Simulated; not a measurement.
# Tl2Au2P2Se6, a composed functional: a self-consistent calculation at fixed positions

Program: an electronic-structure code (development build), plane waves with its own PAW datasets. The cell is disordered. It was generated, and needn't be a real material.

## Input

Lengths are in Å, energies in eV and positions fractional. Keys for the starting density, mixing and convergence are left out.

```yaml
crystal:
  lattice:
    - [7.310358, 0.323827, -0.264486]
    - [0.531886, 6.874571, 0.485501]
    - [1.537463, 0.142095, 7.059824]
  atoms:
    - { symbol: Tl, position: [0.965779, 0.926747, 0.199474] }
    - { symbol: Tl, position: [0.308543, 0.594797, 0.340557] }
    - { symbol: Au, position: [0.342706, 0.139492, 0.97899] }
    - { symbol: Au, position: [0.008949, 0.263994, 0.482357] }
    - { symbol: P, position: [0.741668, 0.497653, 0.221177] }
    - { symbol: P, position: [0.790789, 0.664757, 0.553575] }
    - { symbol: Se, position: [0.384393, 0.592548, 0.888014] }
    - { symbol: Se, position: [0.698285, 0.830165, 0.922489] }
    - { symbol: Se, position: [0.010868, 0.443825, 0.868557] }
    - { symbol: Se, position: [0.093743, 0.856139, 0.704094] }
    - { symbol: Se, position: [0.571293, 0.316583, 0.595439] }
    - { symbol: Se, position: [0.511104, 0.961529, 0.409535] }
kpoints:
  mp_grid: { grid: [3, 3, 3], shift: [0.0, 0.5, 0.0] }
magnetization:
  spin_polarized: false
scf:
  occupations: { method: cold, width: 0.0227 }
  lower_state_search: "off"
hamiltonian:
  pseudopotentials: { kind: paw }
  xc: { exchange: rpw86, correlation: none }
basis:
  ecutwfc: 420
```

## Result

- Free energy: -83222.6188 eV per cell, -6935.2182 eV per atom (its zero depends on the PAW datasets)
- Energy extrapolated to zero smearing: -83222.6187 eV per cell
- Valence electrons: 170
- k-points at the start of the run: 14
- Spin: not polarised

Electrons near each atom are the smooth valence density's integral over a sphere (radii in Å: Tl 1.40, Au 1.40, P 1.39, Se 1.40). The spheres may overlap, only waves up to 11 Å⁻¹ are summed, and the values aren't ionic charges.

| Atom | Electrons |
|---|---|
| Tl 1 | 11.13 |
| Tl 2 | 11.15 |
| Au 3 | 17.54 |
| Au 4 | 17.56 |
| P 5 | 3.90 |
| P 6 | 3.88 |
| Se 7 | 14.62 |
| Se 8 | 14.65 |
| Se 9 | 14.63 |
| Se 10 | 14.62 |
| Se 11 | 14.63 |
| Se 12 | 14.65 |

Long-wave Fourier components of the smooth valence density, as its integral over the cell times exp(-iG·r), in electrons:

| h k l | d, Å | Re | Im |
|---|---|---|---|
| 1 0 0 | 7.168 | -1.24 | -13.1 |
| 0 0 1 | 7.085 | -0.28 | 19.1 |
| 0 1 0 | 6.839 | 2.64 | 1.75 |
| 1 0 1 | 5.523 | -1.21 | -4.87 |
| 1 1 0 | 5.221 | -8.16 | 1.53 |
| 0 1 1 | 5.145 | -1.53 | 3.62 |
| 0 1 -1 | 4.723 | -0.35 | 29.5 |
| 1 -1 0 | 4.714 | 1.69 | 7.92 |
| 1 0 -1 | 4.663 | -6.83 | -12.3 |
| 1 1 1 | 4.638 | -26.5 | 8.46 |
| 1 -1 1 | 4.021 | 30.7 | -0.57 |
| 1 1 -1 | 3.871 | -18.1 | 4.59 |
| 1 -1 -1 | 3.835 | 7.03 | 0.53 |
| 2 0 0 | 3.584 | 32.7 | 1.37 |

This state isn't known to be the ground state.
